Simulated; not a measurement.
# InZr3, a composed functional: a self-consistent calculation at fixed positions

Program: an electronic-structure code (development build), plane waves with its own PAW datasets. The cell is a known structure type with other elements put in, at an estimated volume, with no exact symmetry. It was generated, and needn't be a real material.

## Input

Lengths are in Å, energies in eV and positions fractional. Keys for the starting density, mixing and convergence are left out.

```yaml
crystal:
  lattice:
    - [4.19779721, -0.01979185, 0.09019363]
    - [-0.01979185, 4.45690232, 0.04470731]
    - [0.09019363, 0.04470731, 4.36505838]
  atoms:
    - { symbol: In, position: [0.968474, 0.95362, 0.031647] }
    - { symbol: Zr, position: [0.011625, 0.529725, 0.535933] }
    - { symbol: Zr, position: [0.462221, 0.004279, 0.518743] }
    - { symbol: Zr, position: [0.516507, 0.508955, 0.018783] }
kpoints:
  mp_grid: { grid: [4, 4, 4], shift: [0.0, 0.5, 0.0] }
magnetization:
  spin_polarized: false
scf:
  occupations: { method: cold, width: 0.01 }
  lower_state_search: "off"
hamiltonian:
  pseudopotentials: { kind: paw }
  xc: { exchange: rpw86, correlation: none }
basis:
  ecutwfc: 420
```

## Result

- Free energy: -18074.6831 eV per cell, -4518.6708 eV per atom (its zero depends on the PAW datasets)
- Energy extrapolated to zero smearing: -18074.6831 eV per cell
- Valence electrons: 49
- k-points at the start of the run: 32
- Spin: not polarised

Electrons near each atom are the smooth valence density's integral over a sphere (radii in Å: In 1.40, Zr 1.40). The spheres may overlap, only waves up to 11 Å⁻¹ are summed, and the values aren't ionic charges.

| Atom | Electrons |
|---|---|
| In 1 | 11.89 |
| Zr 2 | 10.31 |
| Zr 3 | 10.23 |
| Zr 4 | 10.27 |

Long-wave Fourier components of the smooth valence density, as its integral over the cell times exp(-iG·r), in electrons:

| h k l | d, Å | Re | Im |
|---|---|---|---|
| 0 1 0 | 4.456 | 1.13 | 4.73 |
| 0 0 1 | 4.361 | 1.44 | -0.06 |
| 1 0 0 | 4.195 | 1.53 | 0.23 |
| 0 1 1 | 3.150 | 1.28 | 0.18 |
| 1 0 1 | 3.089 | 2.06 | 3.88 |
| 0 1 -1 | 3.085 | 0.81 | 2.97 |
| 1 -1 0 | 3.069 | 1.91 | -3.27 |
| 1 1 0 | 3.040 | 1.06 | 2.93 |
| 1 0 -1 | 2.962 | 0.81 | 3.96 |
| 1 1 1 | 2.548 | 19.7 | -1.26 |
| 1 -1 1 | 2.530 | 20.2 | -2.45 |
| 1 -1 -1 | 2.491 | 19.4 | 4.25 |
| 1 1 -1 | 2.443 | 17.9 | 4.97 |
| 0 2 0 | 2.228 | 15.9 | 0.91 |

This state isn't known to be the ground state.
